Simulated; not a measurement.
# Pr8Ge6, a composed functional: a self-consistent calculation at fixed positions

Program: an electronic-structure code (development build), plane waves with its own PAW datasets. The cell matches entry 2310910 of the Crystallography Open Database, at 0.973 times its volume per atom.

## Input

Lengths are in Å, energies in eV and positions fractional. Keys for the starting density, mixing and convergence are left out.

```yaml
crystal:
  lattice:
    - [-4.53483848, 4.53483848, 4.53483848]
    - [4.53483848, -4.53483848, 4.53483848]
    - [4.53483848, 4.53483848, -4.53483848]
  atoms:
    - { symbol: Pr, position: [0.148, 0.148, 0.148] }
    - { symbol: Pr, position: [0.852, 0.5, 0.0] }
    - { symbol: Pr, position: [0.5, 0.0, 0.352] }
    - { symbol: Pr, position: [0.0, 0.852, 0.5] }
    - { symbol: Pr, position: [0.352, 0.5, 0.0] }
    - { symbol: Pr, position: [0.648, 0.648, 0.648] }
    - { symbol: Pr, position: [0.0, 0.352, 0.5] }
    - { symbol: Pr, position: [0.5, 0.0, 0.852] }
    - { symbol: Ge, position: [0.25, 0.625, 0.375] }
    - { symbol: Ge, position: [0.375, 0.25, 0.625] }
    - { symbol: Ge, position: [0.75, 0.875, 0.125] }
    - { symbol: Ge, position: [0.125, 0.75, 0.875] }
    - { symbol: Ge, position: [0.625, 0.375, 0.25] }
    - { symbol: Ge, position: [0.875, 0.125, 0.75] }
kpoints:
  mp_grid: { grid: [3, 3, 3], shift: [0.5, 0.5, 0.5] }
magnetization:
  spin_polarized: false
scf:
  occupations: { method: fermi_dirac }
  lower_state_search: standard
hamiltonian:
  pseudopotentials: { kind: paw }
  xc: { exchange: r2scan, correlation: pbe }
basis:
  ecutwfc: 500
```

## Result

- Free energy: -81397.6115 eV per cell, -5814.1151 eV per atom (its zero depends on the PAW datasets)
- Energy extrapolated to zero smearing: -81396.4677 eV per cell
- Valence electrons: 188
- k-points at the start of the run: 4
- Spin: not polarised

Electrons near each atom are the smooth valence density's integral over a sphere (radii in Å: Pr 1.40, Ge 1.40). The spheres may overlap, only waves up to 11 Å⁻¹ are summed, and the values aren't ionic charges.

| Atom | Electrons |
|---|---|
| Pr 1 | 10.40 |
| Pr 2 | 10.40 |
| Pr 3 | 10.40 |
| Pr 4 | 10.40 |
| Pr 5 | 10.40 |
| Pr 6 | 10.40 |
| Pr 7 | 10.40 |
| Pr 8 | 10.40 |
| Ge 9 | 13.10 |
| Ge 10 | 13.10 |
| Ge 11 | 13.10 |
| Ge 12 | 13.10 |
| Ge 13 | 13.10 |
| Ge 14 | 13.10 |

Long-wave Fourier components of the smooth valence density, as its integral over the cell times exp(-iG·r), in electrons:

| h k l | d, Å | Re | Im |
|---|---|---|---|
| 0 1 1 | 3.703 | 3.49 | 17.1 |
| 0 1 -2 | 3.703 | 3.49 | 17.1 |
| 0 2 -1 | 3.703 | -3.49 | 17.1 |
| 1 0 1 | 3.703 | 3.49 | 17.1 |
| 1 0 -2 | 3.703 | -3.49 | -17.1 |
| 1 1 0 | 3.703 | 3.49 | 17.1 |
| 1 1 -2 | 3.703 | -3.49 | -17.1 |
| 1 -2 0 | 3.703 | 3.49 | 17.1 |
| 1 -2 1 | 3.703 | -3.49 | -17.1 |
| 2 0 -1 | 3.703 | 3.49 | -17.1 |
| 2 -1 0 | 3.703 | -3.49 | 17.1 |
| 2 -1 -1 | 3.703 | -3.49 | 17.1 |
| 0 0 2 | 3.207 | -2.80 | 0.00 |
| 0 2 0 | 3.207 | -2.80 | 0.00 |

This state isn't known to be the ground state.
